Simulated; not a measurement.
# Te4Au2Br2, r2SCAN: a self-consistent calculation at fixed positions

Program: an electronic-structure code (development build), plane waves with its own PAW datasets. The cell is a known structure type with other elements put in, then strained and with its atoms displaced. It was generated, and needn't be a real material.

## Input

Lengths are in Å, energies in eV and positions fractional. Keys for the starting density, mixing and convergence are left out.

```yaml
crystal:
  lattice:
    - [3.965672, 0.012658, -0.003803]
    - [0.039256, 12.427859, -0.132478]
    - [-0.004445, -0.049931, 4.583979]
  atoms:
    - { symbol: Te, position: [0.527198, 0.084438, 0.204363] }
    - { symbol: Te, position: [0.471867, 0.405603, 0.178411] }
    - { symbol: Te, position: [0.522445, 0.9272, 0.790895] }
    - { symbol: Te, position: [0.478765, 0.583032, 0.801998] }
    - { symbol: Au, position: [0.027788, 0.990229, 0.535475] }
    - { symbol: Au, position: [0.019458, 0.490156, 0.51749] }
    - { symbol: Br, position: [0.00708, 0.247535, 0.714514] }
    - { symbol: Br, position: [0.011712, 0.730339, 0.291326] }
kpoints:
  mp_grid: { grid: [5, 2, 4], shift: [0.5, 0.5, 0.0] }
magnetization:
  spin_polarized: false
scf:
  occupations: { method: fermi_dirac }
  lower_state_search: "off"
hamiltonian:
  pseudopotentials: { kind: paw }
  xc: r2scan
basis:
  ecutwfc: 500
```

## Result

- Free energy: -59892.6566 eV per cell, -7486.5821 eV per atom (its zero depends on the PAW datasets)
- Energy extrapolated to zero smearing: -59892.6402 eV per cell
- Valence electrons: 116
- k-points at the start of the run: 20
- Spin: not polarised

Electrons near each atom are the smooth valence density's integral over a sphere (radii in Å: Te 1.40, Au 1.40, Br 1.40). The spheres may overlap, only waves up to 11 Å⁻¹ are summed, and the values aren't ionic charges.

| Atom | Electrons |
|---|---|
| Te 1 | 14.04 |
| Te 2 | 14.03 |
| Te 3 | 14.31 |
| Te 4 | 14.05 |
| Au 5 | 18.14 |
| Au 6 | 18.01 |
| Br 7 | 6.03 |
| Br 8 | 6.03 |

Long-wave Fourier components of the smooth valence density, as the integral over the cell of the density times exp(-iG·r), in electrons:

| h k l | d, Å | Re | Im |
|---|---|---|---|
| 0 1 0 | 12.425 | 0.22 | -1.97 |
| 0 2 0 | 6.213 | 48.9 | 2.30 |
| 0 0 1 | 4.583 | -16.4 | 5.72 |
| 0 1 -1 | 4.330 | 12.0 | -3.38 |
| 0 1 1 | 4.270 | -15.0 | 0.40 |
| 0 3 0 | 4.142 | 5.76 | 0.25 |
| 1 0 0 | 3.966 | -8.22 | -4.69 |
| 1 1 0 | 3.785 | -1.17 | 6.47 |
| 1 -1 0 | 3.771 | -1.30 | 3.96 |
| 0 2 -1 | 3.727 | -17.3 | -9.36 |
| 0 2 1 | 3.651 | -18.8 | 5.01 |
| 1 2 0 | 3.352 | -0.39 | -0.69 |
| 1 -2 0 | 3.333 | -2.86 | -5.30 |
| 0 3 -1 | 3.106 | 43.2 | -1.50 |

This state isn't known to be the ground state.
